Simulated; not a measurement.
# O5MnTlSr2, a composed functional: a self-consistent calculation at fixed positions

Program: an electronic-structure code (development build), plane waves with its own PAW datasets. The cell is a known structure type with other elements put in, at an estimated volume. It was generated, and needn't be a real material.

## Input

Lengths are in Å, energies in eV and positions fractional. Keys for the starting density, mixing and convergence are left out.

```yaml
crystal:
  lattice:
    - [3.72259511, 0.0, 0.0]
    - [0.0, 3.72259511, 0.0]
    - [0.0, 0.0, 9.22430025]
  atoms:
    - { symbol: O, position: [0.5, 0.5, 0.0] }
    - { symbol: Mn, position: [0.0, 0.0, 0.5] }
    - { symbol: O, position: [0.5, 0.0, 0.5] }
    - { symbol: O, position: [0.0, 0.5, 0.5] }
    - { symbol: Tl, position: [0.0, 0.0, 0.0] }
    - { symbol: O, position: [0.0, 0.0, 0.3] }
    - { symbol: O, position: [0.0, 0.0, 0.7] }
    - { symbol: Sr, position: [0.5, 0.5, 0.308] }
    - { symbol: Sr, position: [0.5, 0.5, 0.692] }
kpoints:
  mp_grid: { grid: [5, 5, 2], shift: [0.5, 0.5, 0.5] }
magnetization:
  spin_polarized: false
scf:
  occupations: { method: fermi_dirac }
  lower_state_search: "off"
hamiltonian:
  pseudopotentials: { kind: paw }
  xc: { exchange: r2scan, correlation: pbe }
basis:
  ecutwfc: 500
```

## Result

- Free energy: -25317.9783 eV per cell, -2813.1087 eV per atom (its zero depends on the PAW datasets)
- Energy extrapolated to zero smearing: -25317.8414 eV per cell
- Valence electrons: 78
- k-points at the start of the run: 6
- Spin: not polarised

Electrons near each atom are the smooth valence density's integral over a sphere (radii in Å: O 0.95, Mn 1.40, Tl 1.40, Sr 1.40). The spheres may overlap, only waves up to 11 Å⁻¹ are summed, and the values aren't ionic charges.

| Atom | Electrons |
|---|---|
| O 1 | 5.48 |
| Mn 2 | 16.48 |
| O 3 | 5.83 |
| O 4 | 5.83 |
| Tl 5 | 11.09 |
| O 6 | 5.71 |
| O 7 | 5.71 |
| Sr 8 | 8.11 |
| Sr 9 | 8.11 |

Long-wave Fourier components of the smooth valence density, as its integral over the cell times exp(-iG·r), in electrons:

| h k l | d, Å | Re | Im |
|---|---|---|---|
| 0 0 1 | 9.224 | -18.1 | 0.00 |
| 0 0 2 | 4.612 | 19.3 | 0.00 |
| 0 1 0 | 3.723 | 13.3 | 0.00 |
| 1 0 0 | 3.723 | 13.3 | 0.00 |
| 0 1 1 | 3.452 | -7.18 | 0.00 |
| 0 1 -1 | 3.452 | -7.18 | 0.00 |
| 1 0 1 | 3.452 | -7.18 | 0.00 |
| 1 0 -1 | 3.452 | -7.18 | 0.00 |
| 0 0 3 | 3.075 | 8.31 | 0.00 |
| 0 1 2 | 2.897 | 11.7 | 0.00 |
| 0 1 -2 | 2.897 | 11.7 | 0.00 |
| 1 0 2 | 2.897 | 11.7 | 0.00 |
| 1 0 -2 | 2.897 | 11.7 | 0.00 |
| 1 1 0 | 2.632 | 27.3 | 0.00 |

This state isn't known to be the ground state.
